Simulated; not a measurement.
# Ca2Mn2Bi4, LDA: a self-consistent calculation at fixed positions

Program: an electronic-structure code (development build), plane waves with its own PAW datasets. The cell is strained, with displaced atoms. It was generated, and needn't be a real material.

## Input

Lengths are in Å, energies in eV and positions fractional. Keys for the starting density, mixing and convergence are left out.

```yaml
crystal:
  lattice:
    - [4.577418, -0.037617, 0.012534]
    - [-0.037617, 4.628889, -0.037045]
    - [0.030861, -0.091214, 11.482298]
  atoms:
    - { symbol: Ca, position: [0.076954, 0.510207, 0.75047] }
    - { symbol: Ca, position: [0.524655, 0.081129, 0.273564] }
    - { symbol: Mn, position: [0.990413, 0.02958, 0.992167] }
    - { symbol: Mn, position: [0.532128, 0.505568, 0.981526] }
    - { symbol: Bi, position: [0.95494, 0.965268, 0.512958] }
    - { symbol: Bi, position: [0.518641, 0.452974, 0.504241] }
    - { symbol: Bi, position: [0.006749, 0.475286, 0.138941] }
    - { symbol: Bi, position: [0.517224, 0.013558, 0.848531] }
kpoints:
  mp_grid: { grid: [4, 4, 2], shift: [0.5, 0.5, 0.0] }
magnetization:
  spin_polarized: false
scf:
  occupations: { method: fermi_dirac }
  lower_state_search: "off"
hamiltonian:
  pseudopotentials: { kind: paw }
  xc: lda
basis:
  ecutwfc: 420
```

## Result

- Free energy: -59569.3459 eV per cell, -7446.1682 eV per atom (its zero depends on the PAW datasets)
- Energy extrapolated to zero smearing: -59569.1306 eV per cell
- Valence electrons: 110
- k-points at the start of the run: 16
- Spin: not polarised

Electrons near each atom are the smooth valence density's integral over a sphere (radii in Å: Ca 1.40, Mn 1.40, Bi 1.40). The spheres may overlap, only waves up to 11 Å⁻¹ are summed, and the values aren't ionic charges.

| Atom | Electrons |
|---|---|
| Ca 1 | 8.36 |
| Ca 2 | 8.35 |
| Mn 3 | 14.16 |
| Mn 4 | 14.14 |
| Bi 5 | 12.85 |
| Bi 6 | 12.88 |
| Bi 7 | 12.93 |
| Bi 8 | 12.98 |

Long-wave Fourier components of the smooth valence density, as its integral over the cell times exp(-iG·r), in electrons:

| h k l | d, Å | Re | Im |
|---|---|---|---|
| 0 0 1 | 11.481 | 16.7 | 4.75 |
| 0 0 2 | 5.740 | 28.9 | 3.70 |
| 0 1 0 | 4.628 | -0.86 | -8.59 |
| 1 0 0 | 4.577 | -0.81 | 6.13 |
| 0 1 -1 | 4.316 | 2.62 | -5.54 |
| 0 1 1 | 4.269 | -6.31 | 1.23 |
| 1 0 1 | 4.259 | 4.95 | -4.71 |
| 1 0 -1 | 4.244 | -0.10 | 3.15 |
| 0 0 3 | 3.827 | -11.8 | 6.08 |
| 0 1 -2 | 3.631 | -0.80 | -16.5 |
| 1 0 2 | 3.588 | 0.08 | -13.8 |
| 0 1 2 | 3.575 | 0.32 | 17.5 |
| 1 0 -2 | 3.570 | 3.53 | 30.5 |
| 1 -1 0 | 3.281 | 9.81 | 0.19 |

This state isn't known to be the ground state.
